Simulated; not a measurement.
# Ru2Pr2Si2, r2SCAN: a self-consistent calculation at fixed positions

Program: an electronic-structure code (development build), plane waves with its own PAW datasets. The cell is strained, with displaced atoms. It was generated, and needn't be a real material.

## Input

Lengths are in Å, energies in eV and positions fractional. Keys for the starting density, mixing and convergence are left out.

```yaml
crystal:
  lattice:
    - [4.28009, 0.004465, 0.030106]
    - [0.004465, 4.249112, 0.022845]
    - [0.049411, 0.037494, 7.061647]
  atoms:
    - { symbol: Ru, position: [0.730703, 0.263214, 0.99096] }
    - { symbol: Ru, position: [0.255457, 0.75579, 0.988402] }
    - { symbol: Pr, position: [0.244928, 0.257789, 0.682] }
    - { symbol: Pr, position: [0.742516, 0.752835, 0.326748] }
    - { symbol: Si, position: [0.25123, 0.250698, 0.173386] }
    - { symbol: Si, position: [0.744276, 0.756981, 0.827323] }
kpoints:
  mp_grid: { grid: [4, 4, 3], shift: [0.5, 0.5, 0.5] }
magnetization:
  spin_polarized: false
scf:
  occupations: { method: fermi_dirac, width: 0.0624 }
  lower_state_search: standard
hamiltonian:
  pseudopotentials: { kind: paw }
  xc: r2scan
basis:
  ecutwfc: 500
```

## Result

- Free energy: -26958.8702 eV per cell, -4493.1450 eV per atom (its zero depends on the PAW datasets)
- Energy extrapolated to zero smearing: -26958.7297 eV per cell
- Valence electrons: 66
- k-points at the start of the run: 24
- Spin: not polarised

Electrons near each atom are the smooth valence density's integral over a sphere (radii in Å: Ru 1.40, Pr 1.40, Si 1.40). The spheres may overlap, only waves up to 11 Å⁻¹ are summed, and the values aren't ionic charges.

| Atom | Electrons |
|---|---|
| Ru 1 | 15.37 |
| Ru 2 | 15.37 |
| Pr 3 | 10.42 |
| Pr 4 | 10.36 |
| Si 5 | 3.59 |
| Si 6 | 3.78 |

Long-wave Fourier components of the smooth valence density, as its integral over the cell times exp(-iG·r), in electrons:

| h k l | d, Å | Re | Im |
|---|---|---|---|
| 0 0 1 | 7.061 | 22.6 | 2.16 |
| 1 0 0 | 4.280 | -2.16 | -0.10 |
| 0 1 0 | 4.249 | -0.74 | 0.03 |
| 1 0 1 | 3.683 | 8.18 | -0.05 |
| 0 1 1 | 3.658 | 9.09 | -0.71 |
| 1 0 -1 | 3.637 | -11.6 | -0.76 |
| 0 1 -1 | 3.624 | -9.87 | 0.05 |
| 0 0 2 | 3.530 | 11.4 | 3.35 |
| 1 1 0 | 3.018 | 6.08 | -0.36 |
| 1 -1 0 | 3.012 | -5.95 | -1.12 |
| 1 1 1 | 2.793 | 21.4 | 0.79 |
| 1 -1 1 | 2.773 | -21.3 | -3.17 |
| 1 -1 -1 | 2.768 | -21.2 | -1.09 |
| 1 1 -1 | 2.758 | 21.5 | -1.29 |

This state isn't known to be the ground state.
